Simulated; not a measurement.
# B2Y2Al, r2SCAN: a self-consistent calculation at fixed positions

Program: an electronic-structure code (development build), plane waves with its own PAW datasets. The cell is a known structure type with other elements put in, at an estimated volume. It was generated, and needn't be a real material.

## Input

Lengths are in Å, energies in eV and positions fractional. Keys for the starting density, mixing and convergence are left out.

```yaml
crystal:
  lattice:
    - [0.0, 0.0, 3.784171]
    - [4.047194, -2.68536, 1.892085]
    - [4.047194, 2.68536, -1.892085]
  atoms:
    - { symbol: B, position: [0.7898, 0.7102, 0.2898] }
    - { symbol: B, position: [0.2102, 0.2898, 0.7102] }
    - { symbol: "Y", position: [0.5, 0.71145, 0.71145] }
    - { symbol: "Y", position: [0.5, 0.28855, 0.28855] }
    - { symbol: Al, position: [0.0, 0.0, 0.0] }
kpoints:
  mp_grid: { grid: [6, 4, 4], shift: [0.0, 0.5, 0.5] }
magnetization:
  spin_polarized: false
scf:
  occupations: { method: fermi_dirac }
  lower_state_search: "off"
hamiltonian:
  pseudopotentials: { kind: paw }
  xc: r2scan
basis:
  ecutwfc: 500
```

## Result

- Free energy: -8573.9947 eV per cell, -1714.7989 eV per atom (its zero depends on the PAW datasets)
- Energy extrapolated to zero smearing: -8573.9471 eV per cell
- Valence electrons: 31
- k-points at the start of the run: 32
- Spin: not polarised

Electrons near each atom are the smooth valence density's integral over a sphere (radii in Å: B 1.15, Y 1.40, Al 1.40). The spheres may overlap, only waves up to 11 Å⁻¹ are summed, and the values aren't ionic charges.

| Atom | Electrons |
|---|---|
| B 1 | 2.57 |
| B 2 | 2.57 |
| Y 3 | 8.98 |
| Y 4 | 8.98 |
| Al 5 | 2.26 |

Long-wave Fourier components of the smooth valence density, as its integral over the cell times exp(-iG·r), in electrons:

| h k l | d, Å | Re | Im |
|---|---|---|---|
| 0 1 0 | 4.475 | -3.19 | 0.00 |
| 0 0 1 | 4.475 | -3.19 | 0.00 |
| 0 1 1 | 4.047 | -7.22 | 0.00 |
| 1 0 -1 | 3.428 | 0.32 | 0.00 |
| 1 1 0 | 3.428 | 0.32 | 0.00 |
| 1 0 0 | 3.093 | -9.50 | 0.00 |
| 1 1 -1 | 3.093 | -9.50 | 0.00 |
| 0 1 -1 | 2.685 | 7.27 | 0.00 |
| 1 1 1 | 2.458 | 7.70 | 0.00 |
| 1 2 0 | 2.458 | 7.70 | 0.00 |
| 1 -1 -1 | 2.458 | 7.70 | 0.00 |
| 1 0 -2 | 2.458 | 7.70 | 0.00 |
| 0 2 1 | 2.411 | 4.94 | 0.00 |
| 0 1 2 | 2.411 | 4.94 | 0.00 |

This state isn't known to be the ground state.
